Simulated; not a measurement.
# In2Sb4S8Br2, PBE: a self-consistent calculation at fixed positions

Program: an electronic-structure code (development build), plane waves with its own PAW datasets. The cell is strained, with displaced atoms. It was generated, and needn't be a real material.

## Input

Lengths are in Å, energies in eV and positions fractional. Keys for the starting density, mixing and convergence are left out.

```yaml
crystal:
  lattice:
    - [-0.008361, 3.902007, -0.006946]
    - [10.140977, -1.972817, 0.012268]
    - [-4.446684, 1.978838, -9.847669]
  atoms:
    - { symbol: In, position: [0.372032, 0.125921, 0.428079] }
    - { symbol: In, position: [0.667339, 0.866195, 0.562921] }
    - { symbol: Sb, position: [0.044231, 0.304517, 0.215676] }
    - { symbol: Sb, position: [0.926647, 0.665568, 0.768501] }
    - { symbol: Sb, position: [0.728924, 0.304626, 0.910644] }
    - { symbol: Sb, position: [0.247566, 0.676648, 0.082809] }
    - { symbol: S, position: [0.18919, 0.076614, 0.647392] }
    - { symbol: S, position: [0.772835, 0.936636, 0.336667] }
    - { symbol: S, position: [0.369467, 0.541553, 0.867167] }
    - { symbol: S, position: [0.631085, 0.484964, 0.137206] }
    - { symbol: S, position: [0.110164, 0.185235, 0.974788] }
    - { symbol: S, position: [0.835302, 0.827549, 0.03675] }
    - { symbol: S, position: [0.44385, 0.169529, 0.223324] }
    - { symbol: S, position: [0.518219, 0.868584, 0.805152] }
    - { symbol: Br, position: [0.901273, 0.324666, 0.50145] }
    - { symbol: Br, position: [0.094815, 0.685974, 0.435458] }
kpoints:
  mp_grid: { grid: [5, 2, 2], shift: [0.0, 0.5, 0.5] }
magnetization:
  spin_polarized: false
scf:
  occupations: { method: fermi_dirac }
  lower_state_search: "off"
hamiltonian:
  pseudopotentials: { kind: paw }
  xc: pbe
basis:
  ecutwfc: 420
```

## Result

- Free energy: -49919.8457 eV per cell, -3119.9904 eV per atom (its zero depends on the PAW datasets)
- Energy extrapolated to zero smearing: -49919.8401 eV per cell
- Valence electrons: 148
- k-points at the start of the run: 10
- Spin: not polarised

Electrons near each atom are the smooth valence density's integral over a sphere (radii in Å: In 1.40, Sb 1.40, S 1.32, Br 1.40). The spheres may overlap, only waves up to 11 Å⁻¹ are summed, and the values aren't ionic charges.

| Atom | Electrons |
|---|---|
| In 1 | 11.51 |
| In 2 | 11.37 |
| Sb 3 | 13.21 |
| Sb 4 | 12.89 |
| Sb 5 | 13.02 |
| Sb 6 | 13.16 |
| S 7 | 5.24 |
| S 8 | 5.27 |
| S 9 | 5.55 |
| S 10 | 5.34 |
| S 11 | 5.44 |
| S 12 | 5.22 |
| S 13 | 5.55 |
| S 14 | 5.18 |
| Br 15 | 6.16 |
| Br 16 | 6.13 |

Long-wave Fourier components of the smooth valence density, as its integral over the cell times exp(-iG·r), in electrons:

| h k l | d, Å | Re | Im |
|---|---|---|---|
| 0 0 1 | 9.840 | 8.99 | -3.47 |
| 0 1 0 | 9.236 | -1.00 | -1.57 |
| 0 1 -1 | 8.777 | -6.82 | 0.47 |
| 0 1 1 | 5.669 | -42.9 | -1.41 |
| 0 1 -2 | 5.353 | -6.57 | -0.65 |
| 0 2 -1 | 5.058 | -13.5 | -5.27 |
| 0 0 2 | 4.920 | 6.87 | 2.97 |
| 0 2 0 | 4.618 | -32.1 | -4.86 |
| 0 2 -2 | 4.388 | -8.51 | 4.50 |
| 1 -1 1 | 3.813 | 4.15 | 3.62 |
| 1 0 0 | 3.804 | 8.79 | 3.24 |
| 0 1 2 | 3.748 | 20.5 | 2.14 |
| 1 0 1 | 3.690 | -11.5 | -2.16 |
| 1 -1 0 | 3.689 | -11.3 | 0.75 |

This state isn't known to be the ground state.
